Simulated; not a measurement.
# Sb2Au2Na4, a composed functional: a self-consistent calculation at fixed positions

Program: an electronic-structure code (development build), plane waves with its own PAW datasets. The cell is disordered. It was generated, and needn't be a real material.

## Input

Lengths are in Å, energies in eV and positions fractional. Keys for the starting density, mixing and convergence are left out.

```yaml
crystal:
  lattice:
    - [5.598605, 0.945813, -0.613881]
    - [-0.077001, 6.38604, -0.017433]
    - [-0.188492, -0.608684, 6.401129]
  atoms:
    - { symbol: Sb, position: [0.046019, 0.321156, 0.332702] }
    - { symbol: Sb, position: [0.668388, 0.236816, 0.985597] }
    - { symbol: Au, position: [0.505098, 0.427834, 0.586444] }
    - { symbol: Au, position: [0.219949, 0.720313, 0.299211] }
    - { symbol: Na, position: [0.679623, 0.74606, 0.110575] }
    - { symbol: Na, position: [0.048747, 0.474681, 0.805973] }
    - { symbol: Na, position: [0.161842, 0.966116, 0.877586] }
    - { symbol: Na, position: [0.62329, 0.886403, 0.617511] }
kpoints:
  mp_grid: { grid: [3, 3, 3], shift: [0.0, 0.0, 0.5] }
magnetization:
  spin_polarized: false
scf:
  occupations: { method: fermi_dirac, width: 0.1164 }
  lower_state_search: "off"
hamiltonian:
  pseudopotentials: { kind: paw }
  xc: { exchange: pbe, correlation: pbe }
basis:
  ecutwfc: 420
```

## Result

- Free energy: -45214.1928 eV per cell, -5651.7741 eV per atom (its zero depends on the PAW datasets)
- Energy extrapolated to zero smearing: -45214.1255 eV per cell
- Valence electrons: 104
- k-points at the start of the run: 14
- Spin: not polarised

Electrons near each atom are the smooth valence density's integral over a sphere (radii in Å: Sb 1.40, Au 1.40, Na 1.40). The spheres may overlap, only waves up to 11 Å⁻¹ are summed, and the values aren't ionic charges.

| Atom | Electrons |
|---|---|
| Sb 1 | 12.94 |
| Sb 2 | 13.04 |
| Au 3 | 17.71 |
| Au 4 | 17.72 |
| Na 5 | 8.26 |
| Na 6 | 8.27 |
| Na 7 | 8.24 |
| Na 8 | 8.26 |

Long-wave Fourier components of the smooth valence density, as the integral over the cell of the density times exp(-iG·r), in electrons:

| h k l | d, Å | Re | Im |
|---|---|---|---|
| 0 0 1 | 6.340 | -4.22 | -4.03 |
| 0 1 0 | 6.292 | -17.1 | -1.70 |
| 1 0 0 | 5.588 | -4.83 | -4.62 |
| 0 1 -1 | 4.645 | 3.15 | -4.45 |
| 1 0 -1 | 4.514 | 18.8 | 24.5 |
| 1 1 0 | 4.507 | 13.4 | 2.42 |
| 0 1 1 | 4.307 | 25.2 | -0.19 |
| 1 1 -1 | 4.000 | 4.14 | 0.08 |
| 1 0 1 | 3.931 | -2.39 | -0.83 |
| 1 -1 0 | 3.912 | -11.1 | 6.06 |
| 1 1 1 | 3.416 | -5.81 | -5.49 |
| 1 -1 -1 | 3.407 | -19.4 | -20.3 |
| 1 -1 1 | 3.257 | 1.34 | -0.32 |
| 0 0 2 | 3.170 | -2.90 | 3.49 |

This state isn't known to be the ground state.
